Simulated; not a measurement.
# Se3Si6, r2SCAN: a self-consistent calculation at fixed positions

Program: an electronic-structure code (development build), plane waves with its own PAW datasets. The cell is a known structure type with other elements put in, at an estimated volume. It was generated, and needn't be a real material.

## Input

Lengths are in Å, energies in eV and positions fractional. Keys for the starting density, mixing and convergence are left out.

```yaml
crystal:
  lattice:
    - [5.171985, 0.0, 0.0]
    - [-2.585993, 4.479075, 0.0]
    - [0.0, 0.0, 7.074855]
  atoms:
    - { symbol: Se, position: [0.5, 0.0, 0.5] }
    - { symbol: Se, position: [0.5, 0.5, 0.83333] }
    - { symbol: Se, position: [0.0, 0.5, 0.16667] }
    - { symbol: Si, position: [0.1599, 0.3198, 0.5] }
    - { symbol: Si, position: [0.8401, 0.1599, 0.83333] }
    - { symbol: Si, position: [0.6802, 0.8401, 0.16667] }
    - { symbol: Si, position: [0.8401, 0.6802, 0.5] }
    - { symbol: Si, position: [0.1599, 0.8401, 0.83333] }
    - { symbol: Si, position: [0.3198, 0.1599, 0.16667] }
kpoints:
  mp_grid: { grid: [4, 4, 3], shift: [0.0, 0.0, 0.5] }
magnetization:
  spin_polarized: false
scf:
  occupations: { method: methfessel_paxton, width: 0.1102 }
  lower_state_search: "off"
hamiltonian:
  pseudopotentials: { kind: paw }
  xc: r2scan
basis:
  ecutwfc: 500
```

## Result

- Free energy: -20261.7161 eV per cell, -2251.3018 eV per atom (its zero depends on the PAW datasets)
- Energy extrapolated to zero smearing: -20261.7170 eV per cell
- Valence electrons: 72
- k-points at the start of the run: 8
- Spin: not polarised

Electrons near each atom are the smooth valence density's integral over a sphere (radii in Å: Se 1.40, Si 1.40). The spheres may overlap, only waves up to 11 Å⁻¹ are summed, and the values aren't ionic charges.

| Atom | Electrons |
|---|---|
| Se 1 | 15.00 |
| Se 2 | 15.00 |
| Se 3 | 15.00 |
| Si 4 | 2.93 |
| Si 5 | 2.93 |
| Si 6 | 2.93 |
| Si 7 | 2.93 |
| Si 8 | 2.93 |
| Si 9 | 2.93 |

Long-wave Fourier components of the smooth valence density, as its integral over the cell times exp(-iG·r), in electrons:

| h k l | d, Å | Re | Im |
|---|---|---|---|
| 1 0 0 | 4.479 | -10.4 | 0.00 |
| 1 -1 0 | 4.479 | -10.4 | 0.00 |
| 0 1 0 | 4.479 | -10.4 | 0.00 |
| 1 0 1 | 3.784 | 10.7 | -18.6 |
| 1 0 -1 | 3.784 | 10.7 | 18.6 |
| 1 -1 1 | 3.784 | 10.7 | 18.6 |
| 1 -1 -1 | 3.784 | 10.7 | -18.6 |
| 0 1 1 | 3.784 | -21.4 | 0.00 |
| 0 1 -1 | 3.784 | -21.4 | 0.00 |
| 0 1 2 | 2.776 | 19.3 | 0.00 |
| 0 1 -2 | 2.776 | 19.3 | 0.00 |
| 1 0 2 | 2.776 | -9.64 | -16.7 |
| 1 0 -2 | 2.776 | -9.64 | 16.7 |
| 1 -1 2 | 2.776 | -9.64 | 16.7 |

This state isn't known to be the ground state.
